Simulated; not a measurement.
# I2KNi2, r2SCAN: a self-consistent calculation at fixed positions

Program: an electronic-structure code (development build), plane waves with its own PAW datasets. The cell is a known structure type with other elements put in, at an estimated volume. It was generated, and needn't be a real material.

## Input

Lengths are in Å, energies in eV and positions fractional. Keys for the starting density, mixing and convergence are left out.

```yaml
crystal:
  lattice:
    - [0.0, 4.271999, 0.0]
    - [4.271999, 0.0, 0.0]
    - [2.136, 2.136, -7.355083]
  atoms:
    - { symbol: I, position: [0.36, 0.36, 0.28] }
    - { symbol: I, position: [0.64, 0.64, 0.72] }
    - { symbol: K, position: [0.0, 0.0, 0.0] }
    - { symbol: Ni, position: [0.75, 0.25, 0.5] }
    - { symbol: Ni, position: [0.25, 0.75, 0.5] }
kpoints:
  mp_grid: { grid: [5, 5, 3], shift: [0.5, 0.5, 0.0] }
magnetization:
  spin_polarized: false
scf:
  occupations: { method: fermi_dirac, width: 0.099 }
  lower_state_search: "off"
hamiltonian:
  pseudopotentials: { kind: paw }
  xc: r2scan
basis:
  ecutwfc: 500
```

## Result

- Free energy: -28289.7836 eV per cell, -5657.9567 eV per atom (its zero depends on the PAW datasets)
- Energy extrapolated to zero smearing: -28289.6628 eV per cell
- Valence electrons: 79
- k-points at the start of the run: 24
- Spin: not polarised

Electrons near each atom are the smooth valence density's integral over a sphere (radii in Å: I 1.40, K 1.40, Ni 1.38). The spheres may overlap, only waves up to 11 Å⁻¹ are summed, and the values aren't ionic charges.

| Atom | Electrons |
|---|---|
| I 1 | 15.16 |
| I 2 | 15.16 |
| K 3 | 7.80 |
| Ni 4 | 17.41 |
| Ni 5 | 17.41 |

Long-wave Fourier components of the smooth valence density, as its integral over the cell times exp(-iG·r), in electrons:

| h k l | d, Å | Re | Im |
|---|---|---|---|
| 0 0 1 | 7.355 | -32.1 | 0.00 |
| 0 1 0 | 4.103 | -9.76 | 0.00 |
| 1 0 0 | 4.103 | -9.76 | 0.00 |
| 0 1 1 | 4.103 | -9.76 | 0.00 |
| 1 0 1 | 4.103 | -9.76 | 0.00 |
| 0 0 2 | 3.678 | 13.6 | 0.00 |
| 0 1 2 | 3.221 | 24.0 | 0.00 |
| 0 1 -1 | 3.221 | 24.0 | 0.00 |
| 1 0 2 | 3.221 | 24.0 | 0.00 |
| 1 0 -1 | 3.221 | 24.0 | 0.00 |
| 1 1 1 | 3.021 | -2.06 | 0.00 |
| 1 -1 0 | 3.021 | -2.06 | 0.00 |
| 1 1 0 | 2.794 | 27.6 | 0.00 |
| 1 1 2 | 2.794 | 27.6 | 0.00 |

This state isn't known to be the ground state.
